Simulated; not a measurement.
# Mo2V2N2, r2SCAN: a self-consistent calculation at fixed positions

Program: an electronic-structure code (development build), plane waves with its own PAW datasets. The cell is a known structure type with other elements put in, then strained and with its atoms displaced. It was generated, and needn't be a real material.

## Input

Lengths are in Å, energies in eV and positions fractional. Keys for the starting density, mixing and convergence are left out.

```yaml
crystal:
  lattice:
    - [2.93285, 0.035241, 0.022157]
    - [0.035241, 3.041778, -0.016666]
    - [0.056094, -0.042193, 7.742661]
  atoms:
    - { symbol: Mo, position: [0.989818, 0.474131, 0.88557] }
    - { symbol: Mo, position: [0.50853, 0.001675, 0.107299] }
    - { symbol: V, position: [0.021744, 0.484887, 0.335393] }
    - { symbol: V, position: [0.521925, 0.991254, 0.668376] }
    - { symbol: "N", position: [0.006389, 0.523326, 0.62569] }
    - { symbol: "N", position: [0.506485, 0.007886, 0.376282] }
kpoints:
  mp_grid: { grid: [6, 6, 3], shift: [0.0, 0.5, 0.5] }
magnetization:
  spin_polarized: false
scf:
  occupations: { method: fermi_dirac, width: 0.0106 }
  lower_state_search: "off"
hamiltonian:
  pseudopotentials: { kind: paw }
  xc: r2scan
basis:
  ecutwfc: 500
```

## Result

- Free energy: -16542.8858 eV per cell, -2757.1476 eV per atom (its zero depends on the PAW datasets)
- Energy extrapolated to zero smearing: -16542.8850 eV per cell
- Valence electrons: 64
- k-points at the start of the run: 54
- Spin: not polarised

Electrons near each atom are the smooth valence density's integral over a sphere (radii in Å: Mo 1.40, V 1.40, N 1.02). The spheres may overlap, only waves up to 11 Å⁻¹ are summed, and the values aren't ionic charges.

| Atom | Electrons |
|---|---|
| Mo 1 | 13.08 |
| Mo 2 | 12.97 |
| V 3 | 12.56 |
| V 4 | 12.64 |
| N 5 | 5.04 |
| N 6 | 5.00 |

Long-wave Fourier components of the smooth valence density, as its integral over the cell times exp(-iG·r), in electrons:

| h k l | d, Å | Re | Im |
|---|---|---|---|
| 0 0 1 | 7.742 | 0.80 | 0.62 |
| 0 0 2 | 3.871 | -6.24 | 0.39 |
| 0 1 0 | 3.041 | 0.17 | -1.38 |
| 1 0 0 | 2.932 | -0.01 | 0.91 |
| 0 1 -1 | 2.841 | 1.17 | -1.05 |
| 0 1 1 | 2.820 | -0.41 | -0.94 |
| 1 0 1 | 2.756 | -2.09 | 0.66 |
| 1 0 -1 | 2.728 | 1.42 | 0.69 |
| 0 0 3 | 2.581 | 12.2 | -1.04 |
| 0 1 -2 | 2.404 | -2.06 | 17.8 |
| 0 1 2 | 2.378 | 2.61 | -17.6 |
| 1 0 2 | 2.354 | 1.04 | 17.4 |
| 1 0 -2 | 2.321 | -1.59 | -16.9 |
| 1 1 0 | 2.136 | -26.4 | 0.63 |

This state isn't known to be the ground state.
